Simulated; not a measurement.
# Si2Zr2S2, PBE: a self-consistent calculation at fixed positions

Program: an electronic-structure code (development build), plane waves with its own PAW datasets. The cell is a known structure type with other elements put in, then strained and with its atoms displaced. It was generated, and needn't be a real material.

## Input

Lengths are in Å, energies in eV and positions fractional. Keys for the starting density, mixing and convergence are left out.

```yaml
crystal:
  lattice:
    - [3.488542, -0.024805, -0.050072]
    - [-0.024805, 3.402227, -0.009994]
    - [-0.110962, -0.022148, 7.873864]
  atoms:
    - { symbol: Si, position: [0.002066, 0.996842, 0.003069] }
    - { symbol: Si, position: [0.496142, 0.50255, 0.003568] }
    - { symbol: Zr, position: [0.00223, 0.50389, 0.283797] }
    - { symbol: Zr, position: [0.494229, 0.004754, 0.720364] }
    - { symbol: S, position: [0.995949, 0.505733, 0.627712] }
    - { symbol: S, position: [0.504761, 0.001395, 0.38349] }
kpoints:
  mp_grid: { grid: [5, 5, 3], shift: [0.5, 0.0, 0.5] }
magnetization:
  spin_polarized: false
scf:
  occupations: { method: fermi_dirac }
  lower_state_search: "off"
hamiltonian:
  pseudopotentials: { kind: paw }
  xc: pbe
basis:
  ecutwfc: 420
```

## Result

- Free energy: -11450.2424 eV per cell, -1908.3737 eV per atom (its zero depends on the PAW datasets)
- Energy extrapolated to zero smearing: -11450.2326 eV per cell
- Valence electrons: 44
- k-points at the start of the run: 38
- Spin: not polarised

Electrons near each atom are the smooth valence density's integral over a sphere (radii in Å: Si 1.40, Zr 1.40, S 1.32). The spheres may overlap, only waves up to 11 Å⁻¹ are summed, and the values aren't ionic charges.

| Atom | Electrons |
|---|---|
| Si 1 | 3.76 |
| Si 2 | 3.76 |
| Zr 3 | 10.28 |
| Zr 4 | 10.31 |
| S 5 | 5.66 |
| S 6 | 5.65 |

Long-wave Fourier components of the smooth valence density, as its integral over the cell times exp(-iG·r), in electrons:

| h k l | d, Å | Re | Im |
|---|---|---|---|
| 0 0 1 | 7.871 | -5.13 | 0.18 |
| 0 0 2 | 3.936 | -10.1 | 0.19 |
| 1 0 0 | 3.487 | 0.00 | -0.23 |
| 0 1 0 | 3.402 | 0.00 | 0.11 |
| 1 0 -1 | 3.223 | -0.17 | 8.40 |
| 1 0 1 | 3.155 | 0.12 | -8.43 |
| 0 1 -1 | 3.130 | -0.22 | -8.28 |
| 0 1 1 | 3.116 | 0.26 | 8.23 |
| 1 0 -2 | 2.648 | -0.15 | 0.53 |
| 0 0 3 | 2.624 | 9.53 | -0.59 |
| 0 1 -2 | 2.582 | 0.19 | -0.16 |
| 1 0 2 | 2.574 | -0.23 | 0.01 |
| 0 1 2 | 2.566 | 0.17 | 0.23 |
| 1 -1 0 | 2.453 | -11.5 | -0.41 |

This state isn't known to be the ground state.
